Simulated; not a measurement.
# Pb2O2I2, PBE: a self-consistent calculation at fixed positions

Program: an electronic-structure code (development build), plane waves with its own PAW datasets. The cell is a known structure type with other elements put in, then strained and with its atoms displaced. It was generated, and needn't be a real material.

## Input

Lengths are in Å, energies in eV and positions fractional. Keys for the starting density, mixing and convergence are left out.

```yaml
crystal:
  lattice:
    - [4.02498, 0.007063, -0.015469]
    - [0.007063, 3.96786, -0.03817]
    - [-0.035457, -0.087491, 9.130226]
  atoms:
    - { symbol: Pb, position: [0.281103, 0.269067, 0.138416] }
    - { symbol: Pb, position: [0.786178, 0.790746, 0.854349] }
    - { symbol: O, position: [0.228311, 0.734225, 0.986033] }
    - { symbol: O, position: [0.763188, 0.262141, 0.997075] }
    - { symbol: I, position: [0.279095, 0.202928, 0.672548] }
    - { symbol: I, position: [0.75042, 0.776382, 0.302193] }
kpoints:
  mp_grid: { grid: [5, 5, 2], shift: [0.0, 0.0, 0.0] }
magnetization:
  spin_polarized: false
scf:
  occupations: { method: fermi_dirac, width: 0.0138 }
  lower_state_search: "off"
hamiltonian:
  pseudopotentials: { kind: paw }
  xc: pbe
basis:
  ecutwfc: 420
```

## Result

- Free energy: -39971.5833 eV per cell, -6661.9306 eV per atom (its zero depends on the PAW datasets)
- Energy extrapolated to zero smearing: -39971.5818 eV per cell
- Valence electrons: 74
- k-points at the start of the run: 26
- Spin: not polarised

Electrons near each atom are the smooth valence density's integral over a sphere (radii in Å: Pb 1.40, O 0.95, I 1.40). The spheres may overlap, only waves up to 11 Å⁻¹ are summed, and the values aren't ionic charges.

| Atom | Electrons |
|---|---|
| Pb 1 | 11.88 |
| Pb 2 | 11.94 |
| O 3 | 5.58 |
| O 4 | 5.56 |
| I 5 | 15.08 |
| I 6 | 15.10 |

Long-wave Fourier components of the smooth valence density, as its integral over the cell times exp(-iG·r), in electrons:

| h k l | d, Å | Re | Im |
|---|---|---|---|
| 0 0 1 | 9.129 | 15.2 | -0.02 |
| 0 0 2 | 4.564 | -11.7 | -1.94 |
| 1 0 0 | 4.025 | -0.83 | 0.16 |
| 0 1 0 | 3.967 | 5.99 | 0.12 |
| 1 0 -1 | 3.693 | -6.04 | 0.28 |
| 1 0 1 | 3.672 | 10.4 | 2.33 |
| 0 1 -1 | 3.664 | -9.48 | -2.70 |
| 0 1 1 | 3.613 | 4.57 | 4.69 |
| 0 0 3 | 3.043 | 13.9 | 5.02 |
| 1 0 -2 | 3.030 | 30.0 | -7.68 |
| 0 1 -2 | 3.023 | 25.0 | -4.31 |
| 1 0 2 | 3.007 | -26.2 | 1.68 |
| 0 1 2 | 2.966 | -32.6 | -1.98 |
| 1 1 0 | 2.830 | -23.4 | 6.24 |

This state isn't known to be the ground state.
